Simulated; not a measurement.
# Pb2In2Zn4Cl2, PBE: a self-consistent calculation at fixed positions

Program: an electronic-structure code (development build), plane waves with its own PAW datasets. The cell is a known structure type with other elements put in, at an estimated volume. It was generated, and needn't be a real material.

## Input

Lengths are in Å, energies in eV and positions fractional. Keys for the starting density, mixing and convergence are left out.

```yaml
crystal:
  lattice:
    - [5.729937, 0.0, 0.0]
    - [2.864969, -6.261207, 0.0]
    - [0.0, 0.0, -5.571426]
  atoms:
    - { symbol: Pb, position: [0.3812, 0.2376, 0.75] }
    - { symbol: Pb, position: [0.6188, 0.7624, 0.25] }
    - { symbol: In, position: [0.0795, 0.841, 0.75] }
    - { symbol: In, position: [0.9205, 0.159, 0.25] }
    - { symbol: Zn, position: [0.2183, 0.0, 0.0] }
    - { symbol: Zn, position: [0.7817, 0.0, 0.5] }
    - { symbol: Zn, position: [0.7817, 0.0, 0.0] }
    - { symbol: Zn, position: [0.2183, 0.0, 0.5] }
    - { symbol: Cl, position: [0.7458, 0.5084, 0.75] }
    - { symbol: Cl, position: [0.2542, 0.4916, 0.25] }
kpoints:
  mp_grid: { grid: [4, 3, 3], shift: [0.5, 0.5, 0.5] }
magnetization:
  spin_polarized: false
scf:
  occupations: { method: fermi_dirac }
  lower_state_search: "off"
hamiltonian:
  pseudopotentials: { kind: paw }
  xc: pbe
basis:
  ecutwfc: 420
```

## Result

- Free energy: -50430.2233 eV per cell, -5043.0223 eV per atom (its zero depends on the PAW datasets)
- Energy extrapolated to zero smearing: -50430.1842 eV per cell
- Valence electrons: 116
- k-points at the start of the run: 12
- Spin: not polarised

Electrons near each atom are the smooth valence density's integral over a sphere (radii in Å: Pb 1.40, In 1.40, Zn 1.40, Cl 1.28). The spheres may overlap, only waves up to 11 Å⁻¹ are summed, and the values aren't ionic charges.

| Atom | Electrons |
|---|---|
| Pb 1 | 12.15 |
| Pb 2 | 12.15 |
| In 3 | 12.54 |
| In 4 | 12.54 |
| Zn 5 | 12.28 |
| Zn 6 | 12.28 |
| Zn 7 | 12.28 |
| Zn 8 | 12.28 |
| Cl 9 | 6.15 |
| Cl 10 | 6.15 |

Long-wave Fourier components of the smooth valence density, as its integral over the cell times exp(-iG·r), in electrons:

| h k l | d, Å | Re | Im |
|---|---|---|---|
| 0 1 0 | 6.261 | 45.3 | 0.00 |
| 1 0 0 | 5.210 | 10.3 | 0.00 |
| 1 1 0 | 5.210 | 10.3 | 0.00 |
| 0 1 1 | 4.162 | 2.97 | 0.00 |
| 0 1 -1 | 4.162 | -2.97 | 0.00 |
| 1 0 1 | 3.805 | 11.7 | 0.00 |
| 1 0 -1 | 3.805 | -11.7 | 0.00 |
| 1 1 1 | 3.805 | -11.7 | 0.00 |
| 1 1 -1 | 3.805 | 11.7 | 0.00 |
| 1 -1 0 | 3.374 | 19.4 | 0.00 |
| 1 2 0 | 3.374 | 19.4 | 0.00 |
| 0 2 0 | 3.131 | 20.3 | 0.00 |
| 1 -1 1 | 2.886 | 32.4 | 0.00 |
| 1 -1 -1 | 2.886 | -32.4 | 0.00 |

This state isn't known to be the ground state.
